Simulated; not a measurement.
# Mn2Ba2Ge2, PBE: a self-consistent calculation at fixed positions

Program: an electronic-structure code (development build), plane waves with its own PAW datasets. The cell matches entry 9008362 of the Crystallography Open Database, at 1.013 times its volume per atom.

## Input

Lengths are in Å, energies in eV and positions fractional. Keys for the starting density, mixing and convergence are left out.

```yaml
crystal:
  lattice:
    - [4.519926, 0.0, 0.0]
    - [0.0, 4.519926, 0.0]
    - [0.0, 0.0, 7.95507]
  atoms:
    - { symbol: Mn, position: [0.0, 0.0, 0.0] }
    - { symbol: Mn, position: [0.5, 0.5, 0.0] }
    - { symbol: Ba, position: [0.5, 0.0, 0.668] }
    - { symbol: Ba, position: [0.0, 0.5, 0.332] }
    - { symbol: Ge, position: [0.5, 0.0, 0.1905] }
    - { symbol: Ge, position: [0.0, 0.5, 0.8095] }
kpoints:
  mp_grid: { grid: [4, 4, 3], shift: [0.5, 0.5, 0.5] }
magnetization:
  spin_polarized: false
scf:
  occupations: { method: fermi_dirac, width: 0.0332 }
  lower_state_search: "off"
hamiltonian:
  pseudopotentials: { kind: paw }
  xc: pbe
basis:
  ecutwfc: 420
```

## Result

- Free energy: -28285.6216 eV per cell, -4714.2703 eV per atom (its zero depends on the PAW datasets)
- Energy extrapolated to zero smearing: -28285.6015 eV per cell
- Valence electrons: 78
- k-points at the start of the run: 6
- Spin: not polarised

Electrons near each atom are the smooth valence density's integral over a sphere (radii in Å: Mn 1.40, Ba 1.40, Ge 1.40). The spheres may overlap, only waves up to 11 Å⁻¹ are summed, and the values aren't ionic charges.

| Atom | Electrons |
|---|---|
| Mn 1 | 14.11 |
| Mn 2 | 14.11 |
| Ba 3 | 7.38 |
| Ba 4 | 7.38 |
| Ge 5 | 12.87 |
| Ge 6 | 12.87 |

Long-wave Fourier components of the smooth valence density, as its integral over the cell times exp(-iG·r), in electrons:

| h k l | d, Å | Re | Im |
|---|---|---|---|
| 0 0 1 | 7.955 | 29.9 | 0.00 |
| 0 0 2 | 3.978 | 2.05 | 0.00 |
| 0 1 1 | 3.930 | 0.00 | -11.8 |
| 0 1 -1 | 3.930 | 0.00 | 11.8 |
| 1 0 1 | 3.930 | 0.00 | 11.8 |
| 1 0 -1 | 3.930 | 0.00 | -11.8 |
| 1 1 0 | 3.196 | -6.23 | 0.00 |
| 1 -1 0 | 3.196 | -6.23 | 0.00 |
| 0 1 2 | 2.986 | 0.00 | -18.8 |
| 0 1 -2 | 2.986 | 0.00 | 18.8 |
| 1 0 2 | 2.986 | 0.00 | 18.8 |
| 1 0 -2 | 2.986 | 0.00 | -18.8 |
| 1 1 1 | 2.966 | 17.0 | 0.00 |
| 1 1 -1 | 2.966 | 17.0 | 0.00 |

This state isn't known to be the ground state.
